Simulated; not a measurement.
# O8Ru2Mo4, BLYP +U: a self-consistent calculation at fixed positions

Program: an electronic-structure code (development build), plane waves with its own PAW datasets. The cell is a known structure type with other elements put in, at an estimated volume. It was generated, and needn't be a real material.

## Input

Lengths are in Å, energies in eV and positions fractional. Keys for the starting density, mixing and convergence are left out.

```yaml
crystal:
  lattice:
    - [-3.17072898, 3.17072898, 4.08414993]
    - [3.17072898, -3.17072898, 4.08414993]
    - [3.17072898, 3.17072898, -4.08414993]
  atoms:
    - { symbol: O, position: [0.148, 0.4, 0.308] }
    - { symbol: O, position: [0.6, 0.908, 0.748] }
    - { symbol: O, position: [0.092, 0.84, 0.692] }
    - { symbol: O, position: [0.16, 0.852, 0.252] }
    - { symbol: O, position: [0.602, 0.41, 0.752] }
    - { symbol: O, position: [0.15, 0.398, 0.808] }
    - { symbol: O, position: [0.658, 0.85, 0.248] }
    - { symbol: O, position: [0.59, 0.342, 0.192] }
    - { symbol: Ru, position: [0.0, 0.0, 0.0] }
    - { symbol: Ru, position: [0.75, 0.25, 0.5] }
    - { symbol: Mo, position: [0.375, 0.65, 0.775] }
    - { symbol: Mo, position: [0.35, 0.125, 0.725] }
    - { symbol: Mo, position: [0.875, 0.6, 0.225] }
    - { symbol: Mo, position: [0.4, 0.625, 0.275] }
kpoints:
  mp_grid: { grid: [4, 4, 4], shift: [0.0, 0.0, 0.0] }
magnetization:
  spin_polarized: false
scf:
  occupations: { method: fermi_dirac }
  lower_state_search: "off"
hamiltonian:
  pseudopotentials: { kind: paw }
  xc: blyp
  hubbard:
    projectors: atomic
    sites: [{ species: Ru, l: d, u: 3.37, j: 0.53 }]
basis:
  ecutwfc: 420
```

## Result

- Free energy: -36205.5140 eV per cell, -2586.1081 eV per atom (its zero depends on the PAW datasets)
- Energy extrapolated to zero smearing: -36205.3244 eV per cell
- Valence electrons: 136
- k-points at the start of the run: 13
- Spin: not polarised

Electrons near each atom are the smooth valence density's integral over a sphere (radii in Å: O 0.95, Ru 1.40, Mo 1.40). The spheres may overlap, only waves up to 11 Å⁻¹ are summed, and the values aren't ionic charges.

| Atom | Electrons |
|---|---|
| O 1 | 5.76 |
| O 2 | 5.76 |
| O 3 | 5.76 |
| O 4 | 5.76 |
| O 5 | 5.76 |
| O 6 | 5.76 |
| O 7 | 5.76 |
| O 8 | 5.76 |
| Ru 9 | 15.28 |
| Ru 10 | 15.28 |
| Mo 11 | 12.88 |
| Mo 12 | 12.88 |
| Mo 13 | 12.88 |
| Mo 14 | 12.88 |

Eigenvalues of the Hubbard occupation matrices (for one spin):

- Ru 9 4d: 0.52 0.67 0.67 0.95 0.96
- Ru 10 4d: 0.52 0.67 0.67 0.95 0.96

Long-wave Fourier components of the smooth valence density, as its integral over the cell times exp(-iG·r), in electrons:

| h k l | d, Å | Re | Im |
|---|---|---|---|
| 0 1 -1 | 5.009 | -4.55 | -4.55 |
| 1 0 0 | 5.009 | -4.55 | -4.55 |
| 0 1 0 | 5.009 | -4.55 | 4.55 |
| 1 0 -1 | 5.009 | -4.55 | 4.55 |
| 1 -1 1 | 3.171 | 19.7 | 0.00 |
| 1 -1 -1 | 3.171 | 19.7 | 0.00 |
| 0 2 -1 | 3.019 | 19.0 | -1.37 |
| 1 1 0 | 3.019 | 19.0 | 1.37 |
| 1 1 -2 | 3.019 | 19.0 | 1.37 |
| 2 0 -1 | 3.019 | 19.0 | -1.37 |
| 0 1 -2 | 2.679 | 17.9 | -13.7 |
| 1 0 1 | 2.679 | 17.9 | -13.7 |
| 1 0 -2 | 2.679 | 13.7 | 17.9 |
| 1 -2 1 | 2.679 | 13.7 | 17.9 |

This state isn't known to be the ground state.
